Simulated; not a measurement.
# O4Ga2Li2, r2SCAN: a self-consistent calculation at fixed positions

Program: an electronic-structure code (development build), plane waves with its own PAW datasets. The cell is strained, with displaced atoms. It was generated, and needn't be a real material.

## Input

Lengths are in Å, energies in eV and positions fractional. Keys for the starting density, mixing and convergence are left out.

```yaml
crystal:
  lattice:
    - [4.525528, 2.597131, -0.006516]
    - [-1.505253, 2.59149, -0.004441]
    - [1.506791, 0.856224, 4.96502]
  atoms:
    - { symbol: O, position: [0.28782, 0.525307, 0.730317] }
    - { symbol: O, position: [0.77876, 0.034444, 0.725607] }
    - { symbol: O, position: [0.24143, 0.007236, 0.218663] }
    - { symbol: O, position: [0.75442, 0.489158, 0.256702] }
    - { symbol: Ga, position: [0.998134, 0.452171, 0.521802] }
    - { symbol: Ga, position: [0.520818, 0.946773, 0.511678] }
    - { symbol: Li, position: [0.012405, 0.001127, 0.998603] }
    - { symbol: Li, position: [0.490947, 0.526118, 0.021749] }
kpoints:
  mp_grid: { grid: [4, 6, 4], shift: [0.0, 0.0, 0.0] }
magnetization:
  spin_polarized: false
scf:
  occupations: { method: methfessel_paxton, width: 0.0723 }
  lower_state_search: "off"
hamiltonian:
  pseudopotentials: { kind: paw }
  xc: r2scan
basis:
  ecutwfc: 500
```

## Result

- Free energy: -10270.3395 eV per cell, -1283.7924 eV per atom (its zero depends on the PAW datasets)
- Energy extrapolated to zero smearing: -10270.3395 eV per cell
- Valence electrons: 56
- k-points at the start of the run: 52
- Spin: not polarised

Electrons near each atom are the smooth valence density's integral over a sphere (radii in Å: O 0.95, Ga 1.40, Li 1.40). The spheres may overlap, only waves up to 11 Å⁻¹ are summed, and the values aren't ionic charges.

| Atom | Electrons |
|---|---|
| O 1 | 5.72 |
| O 2 | 5.79 |
| O 3 | 5.64 |
| O 4 | 5.69 |
| Ga 5 | 12.49 |
| Ga 6 | 12.47 |
| Li 7 | 3.32 |
| Li 8 | 3.27 |

Long-wave Fourier components of the smooth valence density, as the integral over the cell of the density times exp(-iG·r), in electrons:

| h k l | d, Å | Re | Im |
|---|---|---|---|
| 0 0 1 | 4.967 | -17.7 | 1.83 |
| 1 0 0 | 4.928 | 0.23 | 1.23 |
| 1 0 1 | 4.269 | -0.04 | -2.96 |
| 1 0 -1 | 3.035 | 0.14 | -3.01 |
| 0 1 0 | 2.997 | -0.09 | -0.19 |
| 1 0 2 | 2.585 | -1.68 | 0.06 |
| 0 1 -1 | 2.569 | 0.98 | 0.25 |
| 2 0 1 | 2.569 | -15.6 | 3.45 |
| 1 -1 0 | 2.565 | -11.7 | 6.35 |
| 0 1 1 | 2.563 | 0.88 | -0.22 |
| 1 1 0 | 2.556 | -9.11 | -5.09 |
| 0 0 2 | 2.484 | 4.13 | -7.15 |
| 2 0 0 | 2.464 | 4.34 | 1.00 |
| 1 -1 1 | 2.460 | 2.34 | -8.96 |

This state isn't known to be the ground state.
